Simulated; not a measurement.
# K2Cr2S4, BLYP: a self-consistent calculation at fixed positions

Program: an electronic-structure code (development build), plane waves with its own PAW datasets. The cell is a known structure type with other elements put in, at an estimated volume. It was generated, and needn't be a real material.

## Input

Lengths are in Å, energies in eV and positions fractional. Keys for the starting density, mixing and convergence are left out.

```yaml
crystal:
  lattice:
    - [4.246736, 0.0, 0.0]
    - [0.0, 4.7788, 0.0]
    - [0.0, 0.0, 9.412174]
  atoms:
    - { symbol: K, position: [0.25, 0.75, 0.32245] }
    - { symbol: K, position: [0.75, 0.25, 0.67755] }
    - { symbol: Cr, position: [0.75, 0.25, 0.0906] }
    - { symbol: Cr, position: [0.25, 0.75, 0.9094] }
    - { symbol: S, position: [0.75, 0.75, 0.0557] }
    - { symbol: S, position: [0.25, 0.25, 0.9443] }
    - { symbol: S, position: [0.75, 0.25, 0.3473] }
    - { symbol: S, position: [0.25, 0.75, 0.6527] }
kpoints:
  mp_grid: { grid: [4, 4, 2], shift: [0.5, 0.5, 0.0] }
magnetization:
  spin_polarized: false
scf:
  occupations: { method: gaussian, width: 0.0563 }
  lower_state_search: "off"
hamiltonian:
  pseudopotentials: { kind: paw }
  xc: blyp
basis:
  ecutwfc: 420
```

## Result

- Free energy: -13487.1041 eV per cell, -1685.8880 eV per atom (its zero depends on the PAW datasets)
- Energy extrapolated to zero smearing: -13487.0847 eV per cell
- Valence electrons: 70
- k-points at the start of the run: 8
- Spin: not polarised

Electrons near each atom are the smooth valence density's integral over a sphere (radii in Å: K 1.40, Cr 1.40, S 1.32). The spheres may overlap, only waves up to 11 Å⁻¹ are summed, and the values aren't ionic charges.

| Atom | Electrons |
|---|---|
| K 1 | 7.86 |
| K 2 | 7.86 |
| Cr 3 | 13.18 |
| Cr 4 | 13.18 |
| S 5 | 5.40 |
| S 6 | 5.40 |
| S 7 | 5.21 |
| S 8 | 5.21 |

Long-wave Fourier components of the smooth valence density, as its integral over the cell times exp(-iG·r), in electrons:

| h k l | d, Å | Re | Im |
|---|---|---|---|
| 0 0 1 | 9.412 | 19.0 | 0.00 |
| 0 0 2 | 4.706 | 4.85 | 0.00 |
| 0 1 1 | 4.261 | -4.45 | 0.00 |
| 0 1 -1 | 4.261 | 4.45 | 0.00 |
| 1 0 1 | 3.871 | 9.30 | 0.00 |
| 1 0 -1 | 3.871 | -9.30 | 0.00 |
| 0 1 2 | 3.353 | -16.9 | 0.00 |
| 0 1 -2 | 3.353 | 16.9 | 0.00 |
| 1 1 0 | 3.174 | 29.9 | 0.00 |
| 1 -1 0 | 3.174 | -29.9 | 0.00 |
| 1 0 2 | 3.153 | 24.2 | 0.00 |
| 1 0 -2 | 3.153 | -24.2 | 0.00 |
| 0 0 3 | 3.137 | 16.2 | 0.00 |
| 1 1 1 | 3.008 | 3.27 | 0.00 |

This state isn't known to be the ground state.
